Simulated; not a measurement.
# O4H2Bi2Ba2, r2SCAN: a self-consistent calculation at fixed positions

Program: an electronic-structure code (development build), plane waves with its own PAW datasets. The cell is a known structure type with other elements put in, at an estimated volume. It was generated, and needn't be a real material.

## Input

Lengths are in Å, energies in eV and positions fractional. Keys for the starting density, mixing and convergence are left out.

```yaml
crystal:
  lattice:
    - [5.476363, 0.0, 0.0]
    - [2.738181, -6.347265, 0.0]
    - [0.0, 0.0, -5.269953]
  atoms:
    - { symbol: O, position: [0.251, 0.0, 0.0] }
    - { symbol: O, position: [0.749, 0.0, 0.5] }
    - { symbol: O, position: [0.749, 0.0, 0.0] }
    - { symbol: O, position: [0.251, 0.0, 0.5] }
    - { symbol: H, position: [0.748, 0.504, 0.75] }
    - { symbol: H, position: [0.252, 0.496, 0.25] }
    - { symbol: Bi, position: [0.0689, 0.8622, 0.75] }
    - { symbol: Bi, position: [0.9311, 0.1378, 0.25] }
    - { symbol: Ba, position: [0.3971, 0.2058, 0.75] }
    - { symbol: Ba, position: [0.6029, 0.7942, 0.25] }
kpoints:
  mp_grid: { grid: [4, 3, 4], shift: [0.5, 0.0, 0.0] }
magnetization:
  spin_polarized: false
scf:
  occupations: { method: fermi_dirac }
  lower_state_search: "off"
hamiltonian:
  pseudopotentials: { kind: paw }
  xc: r2scan
basis:
  ecutwfc: 500
```

## Result

- Free energy: -39056.7668 eV per cell, -3905.6767 eV per atom (its zero depends on the PAW datasets)
- Energy extrapolated to zero smearing: -39056.7668 eV per cell
- Valence electrons: 76
- k-points at the start of the run: 18
- Spin: not polarised

Electrons near each atom are the smooth valence density's integral over a sphere (radii in Å: O 0.95, H 0.66, Bi 1.40, Ba 1.40). The spheres may overlap, only waves up to 11 Å⁻¹ are summed, and the values aren't ionic charges.

| Atom | Electrons |
|---|---|
| O 1 | 5.89 |
| O 2 | 5.89 |
| O 3 | 5.89 |
| O 4 | 5.89 |
| H 5 | 0.57 |
| H 6 | 0.57 |
| Bi 7 | 13.12 |
| Bi 8 | 13.12 |
| Ba 9 | 7.67 |
| Ba 10 | 7.67 |

Long-wave Fourier components of the smooth valence density, as its integral over the cell times exp(-iG·r), in electrons:

| h k l | d, Å | Re | Im |
|---|---|---|---|
| 0 1 0 | 6.347 | 41.0 | 0.00 |
| 1 0 0 | 5.028 | 10.0 | 0.00 |
| 1 1 0 | 5.028 | 10.0 | 0.00 |
| 0 1 1 | 4.055 | -5.11 | 0.00 |
| 0 1 -1 | 4.055 | 5.11 | 0.00 |
| 1 0 1 | 3.638 | 11.8 | 0.00 |
| 1 0 -1 | 3.638 | -11.8 | 0.00 |
| 1 1 1 | 3.638 | -11.8 | 0.00 |
| 1 1 -1 | 3.638 | 11.8 | 0.00 |
| 1 2 0 | 3.348 | 7.46 | 0.00 |
| 1 -1 0 | 3.348 | 7.46 | 0.00 |
| 0 2 0 | 3.174 | 11.1 | 0.00 |
| 1 2 1 | 2.826 | -21.7 | 0.00 |
| 1 2 -1 | 2.826 | 21.7 | 0.00 |

This state isn't known to be the ground state.
